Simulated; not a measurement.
# Ni4Ca2, r2SCAN: a self-consistent calculation at fixed positions

Program: an electronic-structure code (development build), plane waves with its own PAW datasets. The cell is a known structure type with other elements put in, at an estimated volume. It was generated, and needn't be a real material.

## Input

Lengths are in Å, energies in eV and positions fractional. Keys for the starting density, mixing and convergence are left out.

```yaml
crystal:
  lattice:
    - [0.0, 3.644183, 3.644183]
    - [3.644183, 0.0, 3.644183]
    - [3.644183, 3.644183, 0.0]
  atoms:
    - { symbol: Ni, position: [0.625, 0.625, 0.625] }
    - { symbol: Ni, position: [0.125, 0.625, 0.625] }
    - { symbol: Ni, position: [0.625, 0.625, 0.125] }
    - { symbol: Ni, position: [0.625, 0.125, 0.625] }
    - { symbol: Ca, position: [0.0, 0.0, 0.0] }
    - { symbol: Ca, position: [0.25, 0.25, 0.25] }
kpoints:
  mp_grid: { grid: [4, 4, 4], shift: [0.0, 0.0, 0.0] }
magnetization:
  spin_polarized: false
scf:
  occupations: { method: cold, width: 0.1398 }
  lower_state_search: "off"
hamiltonian:
  pseudopotentials: { kind: paw }
  xc: r2scan
basis:
  ecutwfc: 500
```

## Result

- Free energy: -27025.1771 eV per cell, -4504.1962 eV per atom (its zero depends on the PAW datasets)
- Energy extrapolated to zero smearing: -27025.1798 eV per cell
- Valence electrons: 92
- k-points at the start of the run: 8
- Spin: not polarised

Electrons near each atom are the smooth valence density's integral over a sphere (radii in Å: Ni 1.38, Ca 1.40). The spheres may overlap, only waves up to 11 Å⁻¹ are summed, and the values aren't ionic charges.

| Atom | Electrons |
|---|---|
| Ni 1 | 17.62 |
| Ni 2 | 17.62 |
| Ni 3 | 17.62 |
| Ni 4 | 17.62 |
| Ca 5 | 8.62 |
| Ca 6 | 8.62 |

Long-wave Fourier components of the smooth valence density, as its integral over the cell times exp(-iG·r), in electrons:

| h k l | d, Å | Re | Im |
|---|---|---|---|
| 0 1 0 | 4.208 | -14.9 | 14.9 |
| 1 0 0 | 4.208 | -14.9 | 14.9 |
| 1 1 1 | 4.208 | -14.9 | -14.9 |
| 0 0 1 | 4.208 | -14.9 | 14.9 |
| 1 1 2 | 2.577 | 9.69 | 0.00 |
| 1 2 1 | 2.577 | 9.69 | 0.00 |
| 1 -1 0 | 2.577 | 9.69 | 0.00 |
| 2 1 1 | 2.577 | 9.69 | 0.00 |
| 0 1 -1 | 2.577 | 9.69 | 0.00 |
| 1 0 -1 | 2.577 | 9.69 | 0.00 |
| 0 1 2 | 2.197 | 20.1 | 20.1 |
| 0 2 1 | 2.197 | 20.1 | 20.1 |
| 1 0 2 | 2.197 | 20.1 | 20.1 |
| 1 2 0 | 2.197 | 20.1 | 20.1 |

This state isn't known to be the ground state.
